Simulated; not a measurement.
# Cd4P6Cl2, PBE: a self-consistent calculation at fixed positions

Program: an electronic-structure code (development build), plane waves with its own PAW datasets. The cell is a known structure type with other elements put in, then strained and with its atoms displaced. It was generated, and needn't be a real material.

## Input

Lengths are in Å, energies in eV and positions fractional. Keys for the starting density, mixing and convergence are left out.

```yaml
crystal:
  lattice:
    - [4.027092, 4.663629, -0.004684]
    - [3.92792, -4.57549, -0.017444]
    - [1.347063, 0.004292, -7.298166]
  atoms:
    - { symbol: Cd, position: [0.146139, 0.869772, 0.99577] }
    - { symbol: Cd, position: [0.827052, 0.139348, 0.5081] }
    - { symbol: Cd, position: [0.65863, 0.355973, 0.924978] }
    - { symbol: Cd, position: [0.350176, 0.632429, 0.432722] }
    - { symbol: P, position: [0.144938, 0.113025, 0.685402] }
    - { symbol: P, position: [0.090152, 0.172435, 0.188275] }
    - { symbol: P, position: [0.041358, 0.467107, 0.977521] }
    - { symbol: P, position: [0.445783, 0.040855, 0.510467] }
    - { symbol: P, position: [0.41176, 0.345352, 0.220553] }
    - { symbol: P, position: [0.336874, 0.427219, 0.703269] }
    - { symbol: Cl, position: [0.650249, 0.889573, 0.910651] }
    - { symbol: Cl, position: [0.877838, 0.616612, 0.432983] }
kpoints:
  mp_grid: { grid: [3, 3, 3], shift: [0.0, 0.5, 0.5] }
magnetization:
  spin_polarized: false
scf:
  occupations: { method: fermi_dirac, width: 0.0164 }
  lower_state_search: "off"
hamiltonian:
  pseudopotentials: { kind: paw }
  xc: pbe
basis:
  ecutwfc: 420
```

## Result

- Free energy: -39712.7235 eV per cell, -3309.3936 eV per atom (its zero depends on the PAW datasets)
- Energy extrapolated to zero smearing: -39712.7235 eV per cell
- Valence electrons: 124
- k-points at the start of the run: 14
- Spin: not polarised

Electrons near each atom are the smooth valence density's integral over a sphere (radii in Å: Cd 1.40, P 1.39, Cl 1.28). The spheres may overlap, only waves up to 11 Å⁻¹ are summed, and the values aren't ionic charges.

| Atom | Electrons |
|---|---|
| Cd 1 | 18.80 |
| Cd 2 | 18.83 |
| Cd 3 | 18.76 |
| Cd 4 | 18.95 |
| P 5 | 4.81 |
| P 6 | 4.70 |
| P 7 | 4.53 |
| P 8 | 4.55 |
| P 9 | 4.58 |
| P 10 | 4.80 |
| Cl 11 | 6.16 |
| Cl 12 | 6.16 |

Long-wave Fourier components of the smooth valence density, as its integral over the cell times exp(-iG·r), in electrons:

| h k l | d, Å | Re | Im |
|---|---|---|---|
| 0 0 1 | 7.294 | -1.33 | 3.72 |
| 1 0 0 | 6.033 | 0.15 | -1.59 |
| 0 1 0 | 5.904 | -0.25 | -6.18 |
| 1 0 1 | 5.007 | -7.57 | -3.90 |
| 0 1 1 | 4.942 | 11.9 | 5.80 |
| 1 -1 0 | 4.619 | -11.7 | 0.51 |
| 1 0 -1 | 4.358 | 14.2 | 0.12 |
| 0 1 -1 | 4.302 | -6.17 | -2.56 |
| 1 1 0 | 3.909 | 46.8 | 2.93 |
| 1 -1 -1 | 3.907 | -5.55 | -44.0 |
| 1 -1 1 | 3.897 | 9.12 | -47.0 |
| 1 1 1 | 3.744 | 0.93 | -5.24 |
| 0 0 2 | 3.647 | 50.6 | 24.5 |
| 1 0 2 | 3.335 | -1.09 | -5.62 |

This state isn't known to be the ground state.
